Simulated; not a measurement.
# Fe2V2O8, PBE +U: a self-consistent calculation at fixed positions

Program: an electronic-structure code (development build), plane waves with its own PAW datasets. The cell matches entry 1544379 of the Crystallography Open Database, at 1.016 times its volume per atom.

## Input

Lengths are in Å, energies in eV and positions fractional. Keys for the starting density, mixing and convergence are left out.

```yaml
crystal:
  lattice:
    - [2.82931889, 4.15842114, 0.0]
    - [2.82931889, -4.15842114, 0.0]
    - [0.0, 0.0, -6.14463477]
  atoms:
    - { symbol: Fe, position: [0.0, 0.0, 0.0], spin: 4.0 }
    - { symbol: Fe, position: [0.0, 0.0, 0.5], spin: -4.0 }
    - { symbol: V, position: [0.3599, 0.6401, 0.75], spin: 2.0 }
    - { symbol: V, position: [0.6401, 0.3599, 0.25], spin: -2.0 }
    - { symbol: O, position: [0.2413, 0.7587, 0.9676], spin: 0.0 }
    - { symbol: O, position: [0.7587, 0.2413, 0.4676], spin: 0.0 }
    - { symbol: O, position: [0.7587, 0.2413, 0.0324], spin: 0.0 }
    - { symbol: O, position: [0.2413, 0.7587, 0.5324], spin: 0.0 }
    - { symbol: O, position: [0.2154, 0.2552, 0.75], spin: 0.0 }
    - { symbol: O, position: [0.7846, 0.7448, 0.25], spin: 0.0 }
    - { symbol: O, position: [0.2552, 0.2154, 0.25], spin: 0.0 }
    - { symbol: O, position: [0.7448, 0.7846, 0.75], spin: 0.0 }
kpoints:
  mp_grid: { grid: [4, 4, 3], shift: [0.5, 0.5, 0.5] }
magnetization:
  spin_polarized: true
scf:
  occupations: { method: fermi_dirac }
hamiltonian:
  pseudopotentials: { kind: paw }
  xc: pbe
  hubbard:
    projectors: all-electron-ortho-atomic
    sites:
      - { species: Fe, l: d, u: 7.55, j: 0.47 }
      - { species: V, l: d, u: 6.96, j: 0.91 }
basis:
  ecutwfc: 420
```

## Result

- Free energy: -19309.7177 eV per cell, -1609.1431 eV per atom (its zero depends on the PAW datasets)
- Energy extrapolated to zero smearing: -19309.7177 eV per cell
- Valence electrons: 106
- k-points at the start of the run: 16
- Spin: collinear
- Total spin moment of the cell: about 0.0 μB

Electrons near each atom are the smooth valence density's integral over a sphere (radii in Å: Fe 1.40, V 1.40, O 0.95). The spheres may overlap, only waves up to 11 Å⁻¹ are summed, and the values aren't ionic charges. The spin moments are the program's own, from other spheres that don't overlap.

| Atom | Electrons | Spin moment, μB |
|---|---|---|
| Fe 1 | 15.54 | 4.04 |
| Fe 2 | 15.54 | -4.04 |
| V 3 | 14.52 | 0.00 |
| V 4 | 14.52 | 0.00 |
| O 5 | 5.75 | 0.05 |
| O 6 | 5.75 | -0.05 |
| O 7 | 5.75 | 0.05 |
| O 8 | 5.75 | -0.05 |
| O 9 | 5.76 | 0.00 |
| O 10 | 5.76 | 0.00 |
| O 11 | 5.76 | 0.00 |
| O 12 | 5.76 | 0.00 |

Long-wave Fourier components of the smooth valence density, as its integral over the cell times exp(-iG·r), in electrons:

| h k l | d, Å | Re | Im |
|---|---|---|---|
| 0 1 0 | 4.678 | 16.7 | 0.00 |
| 1 0 0 | 4.678 | 16.7 | 0.00 |
| 1 -1 0 | 4.158 | 21.2 | 0.00 |
| 0 1 1 | 3.722 | -18.0 | 0.00 |
| 0 1 -1 | 3.722 | 18.0 | 0.00 |
| 1 0 1 | 3.722 | 18.0 | 0.00 |
| 1 0 -1 | 3.722 | -18.0 | 0.00 |
| 1 -1 1 | 3.444 | -21.6 | 0.00 |
| 1 -1 -1 | 3.444 | 21.6 | 0.00 |
| 0 0 2 | 3.072 | 4.19 | 0.00 |
| 1 1 0 | 2.829 | 37.1 | 0.00 |
| 0 1 2 | 2.568 | 28.7 | 0.00 |
| 0 1 -2 | 2.568 | 28.7 | 0.00 |
| 1 0 2 | 2.568 | 28.7 | 0.00 |

This state isn't known to be the ground state.
